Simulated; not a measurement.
# Ge2Ag2Ba, a composed functional: a self-consistent calculation at fixed positions

Program: an electronic-structure code (development build), plane waves with its own PAW datasets. The cell is a slab in vacuum. It was generated, and needn't be a real material.

## Input

Lengths are in Å, energies in eV and positions fractional. Keys for the starting density, mixing and convergence are left out.

```yaml
crystal:
  lattice:
    - [5.994575, 0.0, 0.0]
    - [1.6119, 4.164741, 0.0]
    - [0.0, 0.0, 16.876418]
  atoms:
    - { symbol: Ge, position: [0.392976, 0.275759, 0.127465] }
    - { symbol: Ge, position: [0.006176, 0.504546, 0.187631] }
    - { symbol: Ag, position: [0.601416, 0.72893, 0.090961] }
    - { symbol: Ag, position: [0.795633, 0.02821, 0.222522] }
    - { symbol: Ba, position: [0.014698, 0.004743, 0.028923] }
kpoints:
  mp_grid: { grid: [3, 4, 1], shift: [0.0, 0.5, 0.0] }
magnetization:
  spin_polarized: false
scf:
  occupations: { method: fermi_dirac }
  lower_state_search: "off"
hamiltonian:
  pseudopotentials: { kind: paw }
  xc: { exchange: r2scan, correlation: pbe }
basis:
  ecutwfc: 500
```

## Result

- Free energy: -29773.6915 eV per cell, -5954.7383 eV per atom (its zero depends on the PAW datasets)
- Energy extrapolated to zero smearing: -29773.6518 eV per cell
- Valence electrons: 76
- k-points at the start of the run: 6
- Spin: not polarised

Electrons near each atom are the smooth valence density's integral over a sphere (radii in Å: Ge 1.40, Ag 1.40, Ba 1.40). The spheres may overlap, only waves up to 11 Å⁻¹ are summed, and the values aren't ionic charges.

| Atom | Electrons |
|---|---|
| Ge 1 | 13.01 |
| Ge 2 | 13.03 |
| Ag 3 | 18.14 |
| Ag 4 | 18.07 |
| Ba 5 | 7.35 |

Long-wave Fourier components of the smooth valence density, as its integral over the cell times exp(-iG·r), in electrons:

| h k l | d, Å | Re | Im |
|---|---|---|---|
| 0 0 1 | 16.876 | 43.2 | -53.2 |
| 0 0 2 | 8.438 | -11.3 | -48.2 |
| 0 0 3 | 5.625 | -25.2 | -9.50 |
| 1 0 0 | 5.590 | 0.67 | 17.1 |
| 1 0 1 | 5.307 | 8.71 | 1.77 |
| 1 0 -1 | 5.307 | -20.8 | 8.10 |
| 1 0 2 | 4.660 | -6.28 | -1.50 |
| 1 0 -2 | 4.660 | -18.0 | -19.0 |
| 0 0 4 | 4.219 | -5.33 | 6.39 |
| 0 1 0 | 4.165 | 5.09 | 1.46 |
| 1 1 0 | 4.129 | -12.1 | 10.1 |
| 0 1 1 | 4.043 | -1.69 | 1.59 |
| 0 1 -1 | 4.043 | 2.60 | 7.07 |
| 1 1 1 | 4.011 | 5.59 | 8.34 |

This state isn't known to be the ground state.
